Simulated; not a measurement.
# Sn, PBE: a self-consistent calculation at fixed positions

Program: an electronic-structure code (development build), plane waves with its own PAW datasets. The cell is a known structure type with other elements put in, then strained and with its atoms displaced. It was generated, and needn't be a real material.

## Input

Lengths are in Å, energies in eV and positions fractional. Keys for the starting density, mixing and convergence are left out.

```yaml
crystal:
  lattice:
    - [0.019634, 2.474073, 2.438309]
    - [2.458848, -0.036139, 2.494082]
    - [2.424269, 2.495267, -0.00156]
  atoms:
    - { symbol: Sn, position: [0.918171, 0.077671, 0.091445] }
kpoints:
  mp_grid: { grid: [6, 6, 6], shift: [0.0, 0.5, 0.0] }
magnetization:
  spin_polarized: false
scf:
  occupations: { method: methfessel_paxton, width: 0.1202 }
  lower_state_search: "off"
hamiltonian:
  pseudopotentials: { kind: paw }
  xc: pbe
basis:
  ecutwfc: 420
```

## Result

- Free energy: -6024.1305 eV per cell, -6024.1305 eV per atom (its zero depends on the PAW datasets)
- Energy extrapolated to zero smearing: -6024.1303 eV per cell
- Valence electrons: 14
- k-points at the start of the run: 108
- Spin: not polarised

Electrons near each atom are the smooth valence density's integral over a sphere (radii in Å: Sn 1.40). The spheres may overlap, only waves up to 11 Å⁻¹ are summed, and the values aren't ionic charges.

| Atom | Electrons |
|---|---|
| Sn 1 | 12.05 |

Long-wave Fourier components of the smooth valence density, as its integral over the cell times exp(-iG·r), in electrons:

| h k l | d, Å | Re | Im |
|---|---|---|---|
| 0 1 0 | 2.897 | 6.92 | -3.68 |
| 0 0 1 | 2.842 | 6.48 | -4.20 |
| 1 1 1 | 2.842 | 6.58 | -4.02 |
| 1 0 0 | 2.811 | 6.65 | 3.76 |
| 1 0 1 | 2.502 | 6.80 | -0.41 |
| 1 1 0 | 2.466 | 6.70 | 0.17 |
| 0 1 1 | 2.431 | 3.21 | -5.76 |
| 0 1 -1 | 1.777 | 4.41 | 0.38 |
| 1 2 1 | 1.751 | 2.20 | -3.72 |
| 1 -1 0 | 1.749 | 2.33 | 3.64 |
| 1 1 2 | 1.739 | 1.85 | -3.86 |
| 2 1 1 | 1.737 | 4.27 | -0.15 |
| 1 0 -1 | 1.713 | 1.94 | 3.71 |
| 1 -1 1 | 1.518 | 3.05 | 1.39 |

This state isn't known to be the ground state.
